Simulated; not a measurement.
# Cs2Yb2S4, a composed functional: a self-consistent calculation at fixed positions

Program: an electronic-structure code (development build), plane waves with its own PAW datasets. The cell is a known structure type with other elements put in, at an estimated volume. It was generated, and needn't be a real material.

## Input

Lengths are in Å, energies in eV and positions fractional. Keys for the starting density, mixing and convergence are left out.

```yaml
crystal:
  lattice:
    - [2.02191186, 3.50205159, 0.0]
    - [-2.02191186, 3.50205159, 0.0]
    - [0.0, 0.0, 16.07054987]
  atoms:
    - { symbol: Cs, position: [0.3333, 0.3334, 0.25] }
    - { symbol: Cs, position: [0.6666, 0.6667, 0.75] }
    - { symbol: Yb, position: [0.0, 0.0, 0.0] }
    - { symbol: Yb, position: [0.0, 0.0, 0.5] }
    - { symbol: S, position: [0.3333, 0.3334, 0.59251] }
    - { symbol: S, position: [0.6666, 0.6667, 0.09251] }
    - { symbol: S, position: [0.3333, 0.3334, 0.90749] }
    - { symbol: S, position: [0.6667, 0.6667, 0.40749] }
kpoints:
  mp_grid: { grid: [5, 5, 2], shift: [0.0, 0.0, 0.0] }
magnetization:
  spin_polarized: false
scf:
  occupations: { method: fermi_dirac }
  lower_state_search: "off"
hamiltonian:
  pseudopotentials: { kind: paw }
  xc: { exchange: { rpw86: 0.3, b88: 0.7 }, correlation: lyp }
basis:
  ecutwfc: 420
```

## Result

- Free energy: -42708.1476 eV per cell, -5338.5185 eV per atom (its zero depends on the PAW datasets)
- Energy extrapolated to zero smearing: -42707.9414 eV per cell
- Valence electrons: 90
- k-points at the start of the run: 26
- Spin: not polarised

Electrons near each atom are the smooth valence density's integral over a sphere (radii in Å: Cs 1.40, Yb 1.40, S 1.32). The spheres may overlap, only waves up to 11 Å⁻¹ are summed, and the values aren't ionic charges.

| Atom | Electrons |
|---|---|
| Cs 1 | 6.71 |
| Cs 2 | 6.71 |
| Yb 3 | 21.96 |
| Yb 4 | 21.96 |
| S 5 | 5.36 |
| S 6 | 5.36 |
| S 7 | 5.36 |
| S 8 | 5.36 |

Long-wave Fourier components of the smooth valence density, as its integral over the cell times exp(-iG·r), in electrons:

| h k l | d, Å | Re | Im |
|---|---|---|---|
| 0 0 2 | 8.035 | 38.5 | 0.00 |
| 0 0 4 | 4.018 | 36.0 | 0.00 |
| 0 1 0 | 3.502 | 24.7 | 0.00 |
| 1 0 0 | 3.502 | 24.7 | 0.00 |
| 1 1 0 | 3.502 | 24.7 | 0.00 |
| 0 1 1 | 3.422 | -0.27 | 0.00 |
| 0 1 -1 | 3.422 | 0.27 | 0.00 |
| 1 0 1 | 3.422 | -0.27 | 0.00 |
| 1 0 -1 | 3.422 | 0.27 | 0.00 |
| 1 1 1 | 3.422 | 0.27 | 0.00 |
| 1 1 -1 | 3.422 | -0.27 | 0.00 |
| 0 1 2 | 3.210 | 35.1 | 0.00 |
| 0 1 -2 | 3.210 | 35.1 | 0.00 |
| 1 0 2 | 3.210 | 35.1 | 0.00 |

This state isn't known to be the ground state.
